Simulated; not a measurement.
# NiSbHo, PBE: a self-consistent calculation at fixed positions

Program: an electronic-structure code (development build), plane waves with its own PAW datasets. The cell is a known structure type with other elements put in, at an estimated volume. It was generated, and needn't be a real material.

## Input

Lengths are in Å, energies in eV and positions fractional. Keys for the starting density, mixing and convergence are left out.

```yaml
crystal:
  lattice:
    - [0.0, 3.1715889, 3.1715889]
    - [3.1715889, 0.0, 3.1715889]
    - [3.1715889, 3.1715889, 0.0]
  atoms:
    - { symbol: Ni, position: [0.25, 0.25, 0.25] }
    - { symbol: Sb, position: [0.0, 0.0, 0.0] }
    - { symbol: Ho, position: [0.5, 0.5, 0.5] }
kpoints:
  mp_grid: { grid: [5, 5, 5], shift: [0.0, 0.0, 0.0] }
magnetization:
  spin_polarized: true
scf:
  occupations: { method: tetrahedron }
hamiltonian:
  pseudopotentials: { kind: paw }
  xc: pbe
basis:
  ecutwfc: 420
```

## Result

- Free energy: -23645.8795 eV per cell, -7881.9598 eV per atom (its zero depends on the PAW datasets)
- Valence electrons: 54
- k-points at the start of the run: 63 (the crystal's symmetry wasn't imposed)
- Spin: collinear
- Total spin moment of the cell: about 4.0 μB

Electrons near each atom are the smooth valence density's integral over a sphere (radii in Å: Ni 1.38, Sb 1.40, Ho 1.40). The spheres may overlap, only waves up to 11 Å⁻¹ are summed, and the values aren't ionic charges. The spin moments are the program's own, from other spheres that don't overlap.

| Atom | Electrons | Spin moment, μB |
|---|---|---|
| Ni 1 | 17.78 | 0.12 |
| Sb 2 | 13.26 | 0.01 |
| Ho 3 | 18.97 | 3.78 |

Long-wave Fourier components of the smooth valence density, as its integral over the cell times exp(-iG·r), in electrons:

| h k l | d, Å | Re | Im |
|---|---|---|---|
| 0 0 1 | 3.662 | -4.90 | -14.9 |
| 0 1 0 | 3.662 | -4.90 | -14.9 |
| 1 0 0 | 3.662 | -4.90 | -14.9 |
| 1 1 1 | 3.662 | -4.90 | 14.9 |
| 0 1 1 | 3.172 | 9.26 | 0.01 |
| 1 0 1 | 3.172 | 9.26 | 0.00 |
| 1 1 0 | 3.172 | 9.26 | 0.00 |
| 1 2 1 | 2.243 | 28.6 | -0.01 |
| 2 1 1 | 2.243 | 28.6 | 0.00 |
| 0 1 -1 | 2.243 | 28.6 | 0.00 |
| 1 0 -1 | 2.243 | 28.6 | 0.01 |
| 1 1 2 | 2.243 | 28.6 | -0.01 |
| 1 -1 0 | 2.243 | 28.6 | 0.01 |
| 0 1 2 | 1.913 | -3.30 | 10.0 |

This state isn't known to be the ground state. An open f shell has many self-consistent states, and a run often ends in a higher one.
